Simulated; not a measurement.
# Li8Ca4, r2SCAN: a self-consistent calculation at fixed positions

Program: an electronic-structure code (development build), plane waves with its own PAW datasets. The cell is strained, with displaced atoms. It was generated, and needn't be a real material.

## Input

Lengths are in Å, energies in eV and positions fractional. Keys for the starting density, mixing and convergence are left out.

```yaml
crystal:
  lattice:
    - [6.400812, -0.007638, -0.049902]
    - [-3.207021, 5.500462, 0.023674]
    - [-0.081357, -0.002404, 10.169379]
  atoms:
    - { symbol: Li, position: [0.15642, 0.340254, 0.246764] }
    - { symbol: Li, position: [0.838421, 0.171035, 0.757152] }
    - { symbol: Li, position: [0.654796, 0.837356, 0.248484] }
    - { symbol: Li, position: [0.851781, 0.695982, 0.750852] }
    - { symbol: Li, position: [0.174675, 0.823039, 0.246661] }
    - { symbol: Li, position: [0.333452, 0.163922, 0.759221] }
    - { symbol: Ca, position: [0.323171, 0.675169, 0.061588] }
    - { symbol: Ca, position: [0.669088, 0.328912, 0.558322] }
    - { symbol: Ca, position: [0.326609, 0.661074, 0.443258] }
    - { symbol: Ca, position: [0.646135, 0.331821, 0.940648] }
    - { symbol: Li, position: [0.001523, 0.004618, 0.006345] }
    - { symbol: Li, position: [0.998683, 0.983115, 0.495639] }
kpoints:
  mp_grid: { grid: [3, 4, 2], shift: [0.5, 0.5, 0.5] }
magnetization:
  spin_polarized: false
scf:
  occupations: { method: fermi_dirac }
  lower_state_search: "off"
hamiltonian:
  pseudopotentials: { kind: paw }
  xc: r2scan
basis:
  ecutwfc: 500
```

## Result

- Free energy: -8922.0802 eV per cell, -743.5067 eV per atom (its zero depends on the PAW datasets)
- Energy extrapolated to zero smearing: -8921.9335 eV per cell
- Valence electrons: 64
- k-points at the start of the run: 12
- Spin: not polarised

Electrons near each atom are the smooth valence density's integral over a sphere (radii in Å: Li 1.40, Ca 1.40). The spheres may overlap, only waves up to 11 Å⁻¹ are summed, and the values aren't ionic charges.

| Atom | Electrons |
|---|---|
| Li 1 | 2.59 |
| Li 2 | 2.55 |
| Li 3 | 2.58 |
| Li 4 | 2.54 |
| Li 5 | 2.62 |
| Li 6 | 2.59 |
| Ca 7 | 8.41 |
| Ca 8 | 8.36 |
| Ca 9 | 8.39 |
| Ca 10 | 8.38 |
| Li 11 | 2.47 |
| Li 12 | 2.45 |

Long-wave Fourier components of the smooth valence density, as its integral over the cell times exp(-iG·r), in electrons:

| h k l | d, Å | Re | Im |
|---|---|---|---|
| 0 0 1 | 10.168 | 0.33 | -0.24 |
| 1 -1 0 | 5.537 | -9.48 | -0.53 |
| 1 0 0 | 5.525 | -8.43 | -1.21 |
| 0 1 0 | 5.497 | -7.97 | 0.40 |
| 0 0 2 | 5.084 | 12.7 | -0.05 |
| 1 -1 -1 | 4.890 | -13.3 | -1.89 |
| 1 0 -1 | 4.883 | 12.8 | -0.46 |
| 0 1 -1 | 4.836 | -12.9 | -0.64 |
| 1 -1 1 | 4.836 | 14.1 | 0.38 |
| 0 1 1 | 4.834 | 14.1 | 0.26 |
| 1 0 1 | 4.827 | -13.9 | -0.93 |
| 1 -1 -2 | 3.770 | -7.40 | -2.18 |
| 1 0 -2 | 3.768 | -7.30 | 0.35 |
| 0 1 -2 | 3.733 | -7.94 | -0.06 |

This state isn't known to be the ground state.
